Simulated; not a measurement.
# Al2O4Cu2, PBE +U: a self-consistent calculation at fixed positions

Program: an electronic-structure code (development build), plane waves with its own PAW datasets. The cell matches entry 1537362 of the Crystallography Open Database, at 1.017 times its volume per atom.

## Input

Lengths are in Å, energies in eV and positions fractional. Keys for the starting density, mixing and convergence are left out.

```yaml
crystal:
  lattice:
    - [11.15979774, 2.79280047, 0.0]
    - [0.69891162, -2.79280047, 0.0]
    - [5.23044306, 1.30894326, 2.46705806]
  atoms:
    - { symbol: Al, position: [0.0, 0.5, 0.5] }
    - { symbol: Al, position: [0.5, 0.0, 0.5] }
    - { symbol: O, position: [0.12, 0.0, 0.12] }
    - { symbol: O, position: [0.62, 0.5, 0.12] }
    - { symbol: O, position: [0.38, 0.5, 0.88] }
    - { symbol: O, position: [0.88, 0.0, 0.88] }
    - { symbol: Cu, position: [0.0, 0.0, 0.0] }
    - { symbol: Cu, position: [0.5, 0.5, 0.0] }
kpoints:
  mp_grid: { grid: [4, 6, 7], shift: [0.5, 0.5, 0.5] }
magnetization:
  spin_polarized: true
scf:
  occupations: { method: fermi_dirac, width: 0.0501 }
hamiltonian:
  pseudopotentials: { kind: paw }
  xc: pbe
  hubbard:
    projectors: all-electron-ortho-atomic
    sites: [{ species: Cu, l: d, u_eff: 2.41 }]
basis:
  ecutwfc: 420
```

## Result

- Free energy: -16599.2266 eV per cell, -2074.9033 eV per atom (its zero depends on the PAW datasets)
- Energy extrapolated to zero smearing: -16599.2266 eV per cell
- Valence electrons: 68
- k-points at the start of the run: 42
- Spin: collinear, with every site's spin moment under 0.01 μB

Electrons near each atom are the smooth valence density's integral over a sphere (radii in Å: Al 1.40, O 0.95, Cu 1.40). The spheres may overlap, only waves up to 11 Å⁻¹ are summed, and the values aren't ionic charges.

| Atom | Electrons |
|---|---|
| Al 1 | 4.66 |
| Al 2 | 4.66 |
| O 3 | 5.90 |
| O 4 | 5.90 |
| O 5 | 5.90 |
| O 6 | 5.90 |
| Cu 7 | 18.39 |
| Cu 8 | 18.39 |

Long-wave Fourier components of the smooth valence density, as its integral over the cell times exp(-iG·r), in electrons:

| h k l | d, Å | Re | Im |
|---|---|---|---|
| 2 0 1 | 5.692 | 16.9 | 0.00 |
| 4 0 2 | 2.846 | 26.0 | 0.00 |
| 1 -1 0 | 2.467 | 37.4 | 0.00 |
| 1 1 0 | 2.467 | 37.4 | 0.00 |
| 0 0 1 | 2.467 | 37.4 | 0.00 |
| 1 1 1 | 2.393 | 27.0 | 0.00 |
| 1 -1 1 | 2.393 | 27.0 | 0.00 |
| 2 0 0 | 2.393 | 27.0 | 0.00 |
| 3 1 1 | 2.153 | 10.7 | 0.00 |
| 3 -1 1 | 2.153 | 10.7 | 0.00 |
| 2 0 2 | 2.153 | 10.7 | 0.00 |
| 3 1 2 | 2.014 | 13.1 | 0.00 |
| 3 -1 2 | 2.014 | 13.1 | 0.00 |
| 4 0 1 | 2.014 | 13.1 | 0.00 |

This state isn't known to be the ground state.
